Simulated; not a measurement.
# PdCl4Co2, r2SCAN +U: a self-consistent calculation at fixed positions

Program: an electronic-structure code (development build), plane waves with its own PAW datasets. The cell is a known structure type with other elements put in, then strained and with its atoms displaced. It was generated, and needn't be a real material.

## Input

Lengths are in Å, energies in eV and positions fractional. Keys for the starting density, mixing and convergence are left out.

```yaml
crystal:
  lattice:
    - [6.665077, -0.120614, 0.017189]
    - [-0.120614, 6.866995, -0.077478]
    - [0.010275, -0.046316, 3.934953]
  atoms:
    - { symbol: Pd, position: [0.998911, 0.002719, 0.004016] }
    - { symbol: Cl, position: [0.227633, 0.231531, 0.981381] }
    - { symbol: Cl, position: [0.768021, 0.228288, 0.007761] }
    - { symbol: Cl, position: [0.771752, 0.77428, 0.006175] }
    - { symbol: Cl, position: [0.22487, 0.769965, 0.001206] }
    - { symbol: Co, position: [0.002009, 0.502207, 0.504196] }
    - { symbol: Co, position: [0.498443, 0.008739, 0.492855] }
kpoints:
  mp_grid: { grid: [3, 3, 5], shift: [0.0, 0.0, 0.5] }
magnetization:
  spin_polarized: false
scf:
  occupations: { method: cold, width: 0.0153 }
  lower_state_search: "off"
hamiltonian:
  pseudopotentials: { kind: paw }
  xc: r2scan
  hubbard:
    projectors: all-electron-ortho-atomic
    sites:
      - { species: Co, l: d, u_eff: 6.0 }
      - { species: Pd, l: d, u_eff: 0.63 }
basis:
  ecutwfc: 500
```

## Result

- Free energy: -21575.8006 eV per cell, -3082.2572 eV per atom (its zero depends on the PAW datasets)
- Energy extrapolated to zero smearing: -21575.8006 eV per cell
- Valence electrons: 80
- k-points at the start of the run: 23
- Spin: not polarised

Electrons near each atom are the smooth valence density's integral over a sphere (radii in Å: Pd 1.40, Cl 1.28, Co 1.39). The spheres may overlap, only waves up to 11 Å⁻¹ are summed, and the values aren't ionic charges.

| Atom | Electrons |
|---|---|
| Pd 1 | 17.85 |
| Cl 2 | 6.33 |
| Cl 3 | 6.27 |
| Cl 4 | 6.34 |
| Cl 5 | 6.26 |
| Co 6 | 15.68 |
| Co 7 | 15.68 |

Eigenvalues of the Hubbard occupation matrices (for one spin):

- Pd 1 4d: 0.55 0.97 0.98 0.99 0.99
- Co 6 3d: 0.01 0.99 0.99 1.00 1.00
- Co 7 3d: 0.01 0.99 0.99 0.99 1.00

Long-wave Fourier components of the smooth valence density, as its integral over the cell times exp(-iG·r), in electrons:

| h k l | d, Å | Re | Im |
|---|---|---|---|
| 0 1 0 | 6.862 | 19.6 | -0.94 |
| 1 0 0 | 6.662 | 19.6 | -0.20 |
| 1 -1 0 | 4.867 | -14.2 | -0.58 |
| 1 1 0 | 4.697 | -14.3 | 1.37 |
| 0 0 1 | 3.934 | 4.35 | -0.51 |
| 0 1 -1 | 3.447 | 14.4 | 1.63 |
| 0 2 0 | 3.431 | 23.5 | -2.09 |
| 1 0 1 | 3.394 | 15.4 | 1.08 |
| 1 0 -1 | 3.381 | 14.1 | -0.23 |
| 0 1 1 | 3.380 | 15.2 | -0.92 |
| 2 0 0 | 3.331 | 23.3 | -0.29 |
| 1 -2 0 | 3.095 | 9.99 | -0.85 |
| 1 -1 1 | 3.089 | 37.4 | 1.56 |
| 2 -1 0 | 3.039 | 9.96 | 1.36 |

A later search on this cell and these settings reached a state 14 meV per atom lower, so the state above isn't the ground state.
